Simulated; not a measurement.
# Ir6Hf2B8, PBE: a self-consistent calculation at fixed positions

Program: an electronic-structure code (development build), plane waves with its own PAW datasets. The cell matches entry 2105436 of the Crystallography Open Database, at 0.976 times its volume per atom.

## Input

Lengths are in Å, energies in eV and positions fractional. Keys for the starting density, mixing and convergence are left out.

```yaml
crystal:
  lattice:
    - [7.486106, 0.0, 0.0]
    - [-3.743053, 6.483159, 0.0]
    - [0.0, 0.0, 3.458407]
  atoms:
    - { symbol: Ir, position: [0.0734, 0.3285, 0.25] }
    - { symbol: Ir, position: [0.7449, 0.0734, 0.75] }
    - { symbol: Ir, position: [0.6715, 0.7449, 0.25] }
    - { symbol: Ir, position: [0.9266, 0.6715, 0.75] }
    - { symbol: Ir, position: [0.2551, 0.9266, 0.25] }
    - { symbol: Ir, position: [0.3285, 0.2551, 0.75] }
    - { symbol: Hf, position: [0.3333, 0.6667, 0.75] }
    - { symbol: Hf, position: [0.6666, 0.3333, 0.25] }
    - { symbol: B, position: [0.0, 0.0, 0.0] }
    - { symbol: B, position: [0.0, 0.0, 0.5] }
    - { symbol: B, position: [0.395, 0.439, 0.25] }
    - { symbol: B, position: [0.956, 0.395, 0.75] }
    - { symbol: B, position: [0.561, 0.956, 0.25] }
    - { symbol: B, position: [0.605, 0.561, 0.75] }
    - { symbol: B, position: [0.044, 0.605, 0.25] }
    - { symbol: B, position: [0.439, 0.044, 0.75] }
kpoints:
  mp_grid: { grid: [3, 3, 5], shift: [0.0, 0.0, 0.5] }
magnetization:
  spin_polarized: false
scf:
  occupations: { method: fermi_dirac }
  lower_state_search: "off"
hamiltonian:
  pseudopotentials: { kind: paw }
  xc: pbe
basis:
  ecutwfc: 420
```

## Result

- Free energy: -104309.5927 eV per cell, -6519.3495 eV per atom (its zero depends on the PAW datasets)
- Energy extrapolated to zero smearing: -104309.5266 eV per cell
- Valence electrons: 178
- k-points at the start of the run: 15
- Spin: not polarised

Electrons near each atom are the smooth valence density's integral over a sphere (radii in Å: Ir 1.40, Hf 1.40, B 1.15). The spheres may overlap, only waves up to 11 Å⁻¹ are summed, and the values aren't ionic charges.

| Atom | Electrons |
|---|---|
| Ir 1 | 16.59 |
| Ir 2 | 16.59 |
| Ir 3 | 16.59 |
| Ir 4 | 16.59 |
| Ir 5 | 16.59 |
| Ir 6 | 16.59 |
| Hf 7 | 24.25 |
| Hf 8 | 24.25 |
| B 9 | 3.22 |
| B 10 | 3.22 |
| B 11 | 3.38 |
| B 12 | 3.38 |
| B 13 | 3.38 |
| B 14 | 3.38 |
| B 15 | 3.38 |
| B 16 | 3.38 |

Long-wave Fourier components of the smooth valence density, as its integral over the cell times exp(-iG·r), in electrons:

| h k l | d, Å | Re | Im |
|---|---|---|---|
| 0 1 0 | 6.483 | -10.6 | 0.00 |
| 1 0 0 | 6.483 | -10.6 | -0.01 |
| 1 -1 0 | 6.483 | -10.6 | -0.01 |
| 1 1 0 | 3.743 | 9.02 | 0.01 |
| 1 -2 0 | 3.743 | 9.02 | 0.01 |
| 2 -1 0 | 3.743 | 9.02 | 0.03 |
| 0 2 0 | 3.242 | -29.7 | 0.00 |
| 2 0 0 | 3.242 | -29.7 | -0.01 |
| 2 -2 0 | 3.242 | -29.7 | -0.01 |
| 0 1 1 | 3.051 | -17.5 | 0.00 |
| 0 1 -1 | 3.051 | 17.5 | 0.00 |
| 1 0 1 | 3.051 | 17.5 | 0.01 |
| 1 0 -1 | 3.051 | -17.5 | -0.01 |
| 1 -1 1 | 3.051 | -17.5 | -0.01 |

This state isn't known to be the ground state.
